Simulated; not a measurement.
# Li4Mn4O12, PBE +U: a self-consistent calculation at fixed positions

Program: an electronic-structure code (development build), plane waves with its own PAW datasets. The cell is a known structure type with other elements put in, at an estimated volume. It was generated, and needn't be a real material.

## Input

Lengths are in Å, energies in eV and positions fractional. Keys for the starting density, mixing and convergence are left out.

```yaml
crystal:
  lattice:
    - [0.0, 5.9227819, 4.70938898]
    - [-2.56464325, 4.44208843, 0.0]
    - [5.1292865, 2.96139496, -4.70938898]
  atoms:
    - { symbol: Li, position: [0.258, 0.242, 0.121] }
    - { symbol: Li, position: [0.758, 0.242, 0.621] }
    - { symbol: Li, position: [0.242, 0.758, 0.379] }
    - { symbol: Li, position: [0.742, 0.758, 0.879] }
    - { symbol: Mn, position: [0.2914, 0.7086, 0.8543] }
    - { symbol: Mn, position: [0.7914, 0.7086, 0.3543] }
    - { symbol: Mn, position: [0.2086, 0.2914, 0.6457] }
    - { symbol: Mn, position: [0.7086, 0.2914, 0.1457] }
    - { symbol: O, position: [0.13, 0.229, 0.416] }
    - { symbol: O, position: [0.63, 0.229, 0.916] }
    - { symbol: O, position: [0.4695, 0.832, 0.7555] }
    - { symbol: O, position: [0.9695, 0.832, 0.2555] }
    - { symbol: O, position: [0.3285, 0.511, 0.6145] }
    - { symbol: O, position: [0.8285, 0.511, 0.1145] }
    - { symbol: O, position: [0.37, 0.771, 0.084] }
    - { symbol: O, position: [0.87, 0.771, 0.584] }
    - { symbol: O, position: [0.0305, 0.168, 0.7445] }
    - { symbol: O, position: [0.5305, 0.168, 0.2445] }
    - { symbol: O, position: [0.1715, 0.489, 0.8855] }
    - { symbol: O, position: [0.6715, 0.489, 0.3855] }
kpoints:
  mp_grid: { grid: [3, 5, 3], shift: [0.5, 0.0, 0.5] }
magnetization:
  spin_polarized: true
scf:
  occupations: { method: fermi_dirac }
hamiltonian:
  pseudopotentials: { kind: paw }
  xc: pbe
  hubbard:
    projectors: all-electron-ortho-atomic
    sites: [{ species: Mn, l: d, u: 6.36, j: 0.63 }]
basis:
  ecutwfc: 420
```

## Result

- Free energy: -23208.3291 eV per cell, -1160.4165 eV per atom (its zero depends on the PAW datasets)
- Energy extrapolated to zero smearing: -23208.1513 eV per cell
- Valence electrons: 144
- k-points at the start of the run: 23
- Spin: collinear
- Total spin moment of the cell: about 8.0 μB

Electrons near each atom are the smooth valence density's integral over a sphere (radii in Å: Li 1.40, Mn 1.40, O 0.95). The spheres may overlap, only waves up to 11 Å⁻¹ are summed, and the values aren't ionic charges. The spin moments are the program's own, from other spheres that don't overlap.

| Atom | Electrons | Spin moment, μB |
|---|---|---|
| Li 1 | 3.24 | 0.00 |
| Li 2 | 3.24 | 0.00 |
| Li 3 | 3.24 | 0.00 |
| Li 4 | 3.24 | 0.00 |
| Mn 5 | 15.30 | 3.00 |
| Mn 6 | 15.30 | 3.00 |
| Mn 7 | 15.30 | 3.00 |
| Mn 8 | 15.30 | 3.00 |
| O 9 | 5.57 | -0.45 |
| O 10 | 5.57 | -0.45 |
| O 11 | 5.57 | -0.45 |
| O 12 | 5.57 | -0.45 |
| O 13 | 5.57 | -0.45 |
| O 14 | 5.57 | -0.45 |
| O 15 | 5.57 | -0.45 |
| O 16 | 5.57 | -0.45 |
| O 17 | 5.57 | -0.45 |
| O 18 | 5.57 | -0.45 |
| O 19 | 5.57 | -0.45 |
| O 20 | 5.57 | -0.45 |

Long-wave Fourier components of the smooth valence density, as its integral over the cell times exp(-iG·r), in electrons:

| h k l | d, Å | Re | Im |
|---|---|---|---|
| 1 0 -1 | 4.709 | -54.2 | 0.00 |
| 1 0 1 | 4.238 | 25.4 | 0.00 |
| 1 1 -1 | 4.238 | 25.4 | 0.00 |
| 1 1 1 | 4.238 | 25.4 | 0.00 |
| 0 0 2 | 3.760 | -18.7 | 0.00 |
| 0 1 0 | 3.760 | -18.7 | 0.00 |
| 2 1 0 | 3.760 | -18.7 | 0.00 |
| 0 1 2 | 2.765 | -35.4 | 0.00 |
| 2 0 0 | 2.765 | -35.4 | 0.00 |
| 2 1 -2 | 2.765 | -35.4 | 0.00 |
| 0 1 -2 | 2.565 | 21.0 | 0.00 |
| 2 1 2 | 2.565 | 21.0 | 0.00 |
| 2 2 0 | 2.565 | 21.0 | 0.00 |
| 1 0 -3 | 2.384 | 1.11 | 0.00 |

This state isn't known to be the ground state.
